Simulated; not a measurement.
# Ca2Ni2Ga4, PBE: a self-consistent calculation at fixed positions

Program: an electronic-structure code (development build), plane waves with its own PAW datasets. The cell is strained, with displaced atoms. It was generated, and needn't be a real material.

## Input

Lengths are in Å, energies in eV and positions fractional. Keys for the starting density, mixing and convergence are left out.

```yaml
crystal:
  lattice:
    - [4.162116, -0.077214, 0.02667]
    - [2.179663, -5.386192, 0.037455]
    - [-0.045739, 0.032392, -7.134256]
  atoms:
    - { symbol: Ca, position: [0.437821, 0.108137, 0.249274] }
    - { symbol: Ca, position: [0.557157, 0.882121, 0.751781] }
    - { symbol: Ni, position: [0.277292, 0.431873, 0.748336] }
    - { symbol: Ni, position: [0.725287, 0.564713, 0.251848] }
    - { symbol: Ga, position: [0.158681, 0.676241, 0.445878] }
    - { symbol: Ga, position: [0.848226, 0.315192, 0.948909] }
    - { symbol: Ga, position: [0.844476, 0.32048, 0.551578] }
    - { symbol: Ga, position: [0.160079, 0.681877, 0.052144] }
kpoints:
  mp_grid: { grid: [5, 4, 3], shift: [0.5, 0.0, 0.5] }
magnetization:
  spin_polarized: false
scf:
  occupations: { method: fermi_dirac }
  lower_state_search: "off"
hamiltonian:
  pseudopotentials: { kind: paw }
  xc: pbe
basis:
  ecutwfc: 420
```

## Result

- Free energy: -30449.0852 eV per cell, -3806.1357 eV per atom (its zero depends on the PAW datasets)
- Energy extrapolated to zero smearing: -30449.0155 eV per cell
- Valence electrons: 108
- k-points at the start of the run: 31
- Spin: not polarised

Electrons near each atom are the smooth valence density's integral over a sphere (radii in Å: Ca 1.40, Ni 1.38, Ga 1.40). The spheres may overlap, only waves up to 11 Å⁻¹ are summed, and the values aren't ionic charges.

| Atom | Electrons |
|---|---|
| Ca 1 | 8.42 |
| Ca 2 | 8.44 |
| Ni 3 | 17.67 |
| Ni 4 | 17.68 |
| Ga 5 | 12.00 |
| Ga 6 | 11.98 |
| Ga 7 | 12.00 |
| Ga 8 | 11.99 |

Long-wave Fourier components of the smooth valence density, as its integral over the cell times exp(-iG·r), in electrons:

| h k l | d, Å | Re | Im |
|---|---|---|---|
| 0 0 1 | 7.134 | -0.18 | -0.26 |
| 0 1 0 | 5.345 | -37.2 | -0.14 |
| 0 1 -1 | 4.295 | -14.8 | 0.01 |
| 0 1 1 | 4.260 | 16.7 | 0.14 |
| 1 1 0 | 3.926 | 1.06 | -0.80 |
| 1 0 0 | 3.829 | 5.37 | -0.57 |
| 0 0 2 | 3.567 | -10.8 | 0.27 |
| 1 1 -1 | 3.462 | 13.8 | -0.07 |
| 1 1 1 | 3.418 | -12.8 | -0.22 |
| 1 0 -1 | 3.386 | -13.5 | 0.03 |
| 1 0 1 | 3.362 | 13.7 | -0.42 |
| 0 1 -2 | 2.979 | 4.74 | -0.28 |
| 0 1 2 | 2.955 | 3.95 | -0.39 |
| 1 2 0 | 2.757 | -23.3 | -0.23 |

This state isn't known to be the ground state.
